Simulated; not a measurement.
# Ti2Pb2O6, PBE +U: a self-consistent calculation at fixed positions

Program: an electronic-structure code (development build), plane waves with its own PAW datasets. The cell matches entry 1525905 of the Crystallography Open Database, at 1.042 times its volume per atom.

## Input

Lengths are in Å, energies in eV and positions fractional. Keys for the starting density, mixing and convergence are left out.

```yaml
crystal:
  lattice:
    - [3.95438864, 3.95438864, 0.0]
    - [3.95438864, -3.95438864, 0.0]
    - [0.0, 0.0, 4.20856632]
  atoms:
    - { symbol: Ti, position: [0.0, 0.0, 0.0337] }
    - { symbol: Ti, position: [0.5, 0.5, 0.0337] }
    - { symbol: Pb, position: [0.0, 0.5, 0.5] }
    - { symbol: Pb, position: [0.5, 0.0, 0.5] }
    - { symbol: O, position: [0.0, 0.0, 0.6088] }
    - { symbol: O, position: [0.5, 0.5, 0.6088] }
    - { symbol: O, position: [0.25, 0.25, 0.1123] }
    - { symbol: O, position: [0.75, 0.75, 0.1123] }
    - { symbol: O, position: [0.25, 0.75, 0.1123] }
    - { symbol: O, position: [0.75, 0.25, 0.1123] }
kpoints:
  mp_grid: { grid: [3, 3, 4], shift: [0.5, 0.5, 0.0] }
magnetization:
  spin_polarized: true
scf:
  occupations: { method: fermi_dirac }
hamiltonian:
  pseudopotentials: { kind: paw }
  xc: pbe
  hubbard:
    projectors: atomic
    sites: [{ species: Ti, l: d, u: 2.19, j: 0.44 }]
basis:
  ecutwfc: 420
```

## Result

- Free energy: -32220.9306 eV per cell, -3222.0931 eV per atom (its zero depends on the PAW datasets)
- Energy extrapolated to zero smearing: -32220.9306 eV per cell
- Valence electrons: 88
- k-points at the start of the run: 9
- Spin: collinear, with every site's spin moment under 0.01 μB

Electrons near each atom are the smooth valence density's integral over a sphere (radii in Å: Ti 1.40, Pb 1.40, O 0.95). The spheres may overlap, only waves up to 11 Å⁻¹ are summed, and the values aren't ionic charges.

| Atom | Electrons |
|---|---|
| Ti 1 | 11.81 |
| Ti 2 | 11.81 |
| Pb 3 | 11.80 |
| Pb 4 | 11.80 |
| O 5 | 5.68 |
| O 6 | 5.68 |
| O 7 | 5.68 |
| O 8 | 5.68 |
| O 9 | 5.68 |
| O 10 | 5.68 |

Long-wave Fourier components of the smooth valence density, as its integral over the cell times exp(-iG·r), in electrons:

| h k l | d, Å | Re | Im |
|---|---|---|---|
| 0 0 1 | 4.209 | 5.69 | -10.6 |
| 1 1 0 | 3.954 | 8.65 | 0.00 |
| 1 -1 0 | 3.954 | 8.65 | 0.00 |
| 1 1 1 | 2.882 | 21.1 | 2.63 |
| 1 1 -1 | 2.882 | 21.1 | -2.63 |
| 1 -1 1 | 2.882 | 21.1 | 2.63 |
| 1 -1 -1 | 2.882 | 21.1 | -2.63 |
| 0 2 0 | 2.796 | 18.7 | 0.00 |
| 2 0 0 | 2.796 | 18.7 | 0.00 |
| 0 2 1 | 2.329 | -16.6 | 11.8 |
| 0 2 -1 | 2.329 | -16.6 | -11.8 |
| 2 0 1 | 2.329 | -16.6 | 11.8 |
| 2 0 -1 | 2.329 | -16.6 | -11.8 |
| 0 0 2 | 2.104 | 21.9 | -23.4 |

This state isn't known to be the ground state.
